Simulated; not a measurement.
# ZrCl2, r2SCAN: a self-consistent calculation at fixed positions

Program: an electronic-structure code (development build), plane waves with its own PAW datasets. The system is an isolated atom, molecule or cluster in a periodic box.

## Input

Lengths are in Å, energies in eV and positions fractional. Keys for the starting density, mixing and convergence are left out.

```yaml
crystal:
  lattice:
    - [11.039936, 0.0, 0.0]
    - [0.0, 13.602374, 0.0]
    - [0.0, 0.0, 10.590221]
  atoms:
    - { symbol: Zr, position: [0.498630208, 0.49559255, 0.494699538] }
    - { symbol: Cl, position: [0.605665033, 0.679950529, 0.411080446] }
    - { symbol: Cl, position: [0.394334967, 0.320049471, 0.588919554] }
kpoints:
  mp_grid: { grid: [1, 1, 1], shift: [0.0, 0.0, 0.0] }
magnetization:
  spin_polarized: false
scf:
  occupations: { method: fermi_dirac }
  lower_state_search: "off"
hamiltonian:
  pseudopotentials: { kind: paw }
  xc: r2scan
basis:
  ecutwfc: 500
```

## Result

- Free energy: -6360.7413 eV per cell, -2120.2471 eV per atom (its zero depends on the PAW datasets)
- Energy extrapolated to zero smearing: -6360.5722 eV per cell
- Valence electrons: 26
- k-points at the start of the run: 1
- Spin: not polarised

Electrons near each atom are the smooth valence density's integral over a sphere (radii in Å: Zr 1.40, Cl 1.28). The spheres may overlap, only waves up to 11 Å⁻¹ are summed, and the values aren't ionic charges.

| Atom | Electrons |
|---|---|
| Zr 1 | 9.52 |
| Cl 2 | 6.09 |
| Cl 3 | 6.10 |

Long-wave Fourier components of the smooth valence density, as its integral over the cell times exp(-iG·r), in electrons:

| h k l | d, Å | Re | Im |
|---|---|---|---|
| 0 1 0 | 13.602 | -16.9 | -0.28 |
| 1 0 0 | 11.040 | -21.6 | -0.08 |
| 0 0 1 | 10.590 | -22.3 | -0.36 |
| 1 1 0 | 8.572 | 7.24 | 0.35 |
| 1 -1 0 | 8.572 | 22.2 | -0.19 |
| 0 1 1 | 8.356 | 21.4 | 0.61 |
| 0 1 -1 | 8.356 | 8.60 | -0.07 |
| 1 0 1 | 7.643 | 22.9 | 0.41 |
| 1 0 -1 | 7.643 | 14.5 | -0.26 |
| 0 2 0 | 6.801 | 1.55 | 0.52 |
| 1 1 1 | 6.663 | -13.8 | -0.65 |
| 1 1 -1 | 6.663 | -0.67 | -0.03 |
| 1 -1 1 | 6.663 | -16.2 | -0.15 |
| 1 -1 -1 | 6.663 | -22.1 | 0.50 |

This state isn't known to be the ground state.
